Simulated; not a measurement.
# Ta2O9TbBa3, PBE: a self-consistent calculation at fixed positions

Program: an electronic-structure code (development build), plane waves with its own PAW datasets. The cell is a known structure type with other elements put in, at an estimated volume. It was generated, and needn't be a real material.

## Input

Lengths are in Å, energies in eV and positions fractional. Keys for the starting density, mixing and convergence are left out.

```yaml
crystal:
  lattice:
    - [2.953317, 5.115294, 0.0]
    - [-2.953317, 5.115294, 0.0]
    - [0.0, 0.0, 7.415555]
  atoms:
    - { symbol: Ta, position: [0.3333, 0.3334, 0.1667] }
    - { symbol: Ta, position: [0.6667, 0.6666, 0.8333] }
    - { symbol: O, position: [0.1667, 0.6666, 0.3333] }
    - { symbol: O, position: [0.1667, 0.1667, 0.3333] }
    - { symbol: O, position: [0.6666, 0.1667, 0.3333] }
    - { symbol: O, position: [0.8333, 0.3334, 0.6667] }
    - { symbol: O, position: [0.3334, 0.8333, 0.6667] }
    - { symbol: O, position: [0.8333, 0.8333, 0.6667] }
    - { symbol: Tb, position: [0.0, 0.0, 0.5] }
    - { symbol: Ba, position: [0.0, 0.0, 0.0] }
    - { symbol: O, position: [0.5, 0.5, 0.0] }
    - { symbol: O, position: [0.0, 0.5, 0.0] }
    - { symbol: O, position: [0.5, 0.0, 0.0] }
    - { symbol: Ba, position: [0.3333, 0.3334, 0.6667] }
    - { symbol: Ba, position: [0.6667, 0.6666, 0.3333] }
kpoints:
  mp_grid: { grid: [4, 4, 3], shift: [0.0, 0.0, 0.0] }
magnetization:
  spin_polarized: false
scf:
  occupations: { method: methfessel_paxton, width: 0.069 }
  lower_state_search: "off"
hamiltonian:
  pseudopotentials: { kind: paw }
  xc: pbe
basis:
  ecutwfc: 420
```

## Result

- Free energy: -52779.2300 eV per cell, -3518.6153 eV per atom (its zero depends on the PAW datasets)
- Energy extrapolated to zero smearing: -52779.2292 eV per cell
- Valence electrons: 129
- k-points at the start of the run: 17
- Spin: not polarised

Electrons near each atom are the smooth valence density's integral over a sphere (radii in Å: Ta 1.40, O 0.95, Tb 1.40, Ba 1.40). The spheres may overlap, only waves up to 11 Å⁻¹ are summed, and the values aren't ionic charges.

| Atom | Electrons |
|---|---|
| Ta 1 | 11.32 |
| Ta 2 | 11.32 |
| O 3 | 5.70 |
| O 4 | 5.70 |
| O 5 | 5.70 |
| O 6 | 5.70 |
| O 7 | 5.70 |
| O 8 | 5.70 |
| Tb 9 | 17.61 |
| Ba 10 | 7.37 |
| O 11 | 5.69 |
| O 12 | 5.69 |
| O 13 | 5.69 |
| Ba 14 | 7.37 |
| Ba 15 | 7.37 |

Long-wave Fourier components of the smooth valence density, as its integral over the cell times exp(-iG·r), in electrons:

| h k l | d, Å | Re | Im |
|---|---|---|---|
| 0 0 1 | 7.416 | -6.01 | 0.00 |
| 0 1 0 | 5.115 | 5.82 | 0.00 |
| 1 0 0 | 5.115 | 5.83 | 0.00 |
| 1 1 0 | 5.115 | 5.83 | 0.00 |
| 0 1 1 | 4.211 | -31.1 | 0.00 |
| 0 1 -1 | 4.211 | -5.61 | 0.00 |
| 1 0 1 | 4.211 | -31.1 | 0.00 |
| 1 0 -1 | 4.211 | -5.61 | 0.00 |
| 1 1 1 | 4.211 | -5.61 | 0.00 |
| 1 1 -1 | 4.211 | -31.1 | 0.00 |
| 0 0 2 | 3.708 | 5.33 | 0.00 |
| 0 1 2 | 3.002 | 5.30 | 0.00 |
| 0 1 -2 | 3.002 | 21.2 | 0.00 |
| 1 0 2 | 3.002 | 5.28 | 0.00 |

This state isn't known to be the ground state.
